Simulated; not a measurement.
# Sr2Fe4As4, a composed functional: a self-consistent calculation at fixed positions

Program: an electronic-structure code (development build), plane waves with its own PAW datasets. The cell is a crystal's, with a point defect. It was generated, and needn't be a real material.

## Input

Lengths are in Å, energies in eV and positions fractional. Keys for the starting density, mixing and convergence are left out.

```yaml
crystal:
  lattice:
    - [-5.457795, 0.009611, -0.018587]
    - [0.015733, 2.700464, 6.032341]
    - [-0.009506, 5.412449, -0.00517]
  atoms:
    - { symbol: Sr, position: [0.042463, 0.975466, 0.050587] }
    - { symbol: Sr, position: [0.474086, 0.033932, 0.490976] }
    - { symbol: Fe, position: [0.258943, 0.524037, 0.425668] }
    - { symbol: Fe, position: [0.771413, 0.49677, 0.950881] }
    - { symbol: As, position: [0.239311, 0.507118, 0.96142] }
    - { symbol: Fe, position: [0.756293, 0.490516, 0.473735] }
    - { symbol: Fe, position: [0.993455, 0.686904, 0.650911] }
    - { symbol: As, position: [0.547938, 0.724672, 0.14376] }
    - { symbol: As, position: [0.927907, 0.322433, 0.301669] }
    - { symbol: As, position: [0.538683, 0.299662, 0.814733] }
kpoints:
  mp_grid: { grid: [4, 3, 4], shift: [0.0, 0.0, 0.5] }
magnetization:
  spin_polarized: false
scf:
  occupations: { method: gaussian, width: 0.1541 }
  lower_state_search: "off"
hamiltonian:
  pseudopotentials: { kind: paw }
  xc: { exchange: { pbe: 0.33, rpw86: 0.67 }, correlation: lyp }
basis:
  ecutwfc: 420
```

## Result

- Free energy: -44635.5276 eV per cell, -4463.5528 eV per atom (its zero depends on the PAW datasets)
- Energy extrapolated to zero smearing: -44635.4511 eV per cell
- Valence electrons: 144
- k-points at the start of the run: 24
- Spin: not polarised

Electrons near each atom are the smooth valence density's integral over a sphere (radii in Å: Sr 1.40, Fe 1.40, As 1.40). The spheres may overlap, only waves up to 11 Å⁻¹ are summed, and the values aren't ionic charges.

| Atom | Electrons |
|---|---|
| Sr 1 | 8.12 |
| Sr 2 | 8.11 |
| Fe 3 | 16.03 |
| Fe 4 | 17.07 |
| As 5 | 14.61 |
| Fe 6 | 17.03 |
| Fe 7 | 16.49 |
| As 8 | 14.60 |
| As 9 | 15.35 |
| As 10 | 14.74 |

Long-wave Fourier components of the smooth valence density, as its integral over the cell times exp(-iG·r), in electrons:

| h k l | d, Å | Re | Im |
|---|---|---|---|
| 0 1 0 | 6.035 | -59.3 | 3.18 |
| 1 0 0 | 5.458 | 3.33 | 11.4 |
| 0 0 1 | 4.942 | -0.44 | -2.92 |
| 0 1 1 | 4.935 | 3.14 | -1.61 |
| 1 -1 0 | 4.062 | -14.0 | -12.5 |
| 1 1 0 | 4.034 | 0.18 | -3.48 |
| 1 0 1 | 3.674 | -9.27 | -0.79 |
| 1 1 1 | 3.661 | -22.0 | -7.62 |
| 1 -1 -1 | 3.660 | -20.3 | 6.38 |
| 1 0 -1 | 3.652 | -7.58 | 2.06 |
| 0 1 -1 | 3.232 | 2.12 | 1.87 |
| 0 2 1 | 3.226 | 2.62 | 4.22 |
| 0 2 0 | 3.017 | 20.3 | -0.42 |
| 1 -1 1 | 2.790 | 47.5 | 5.64 |

This state isn't known to be the ground state.
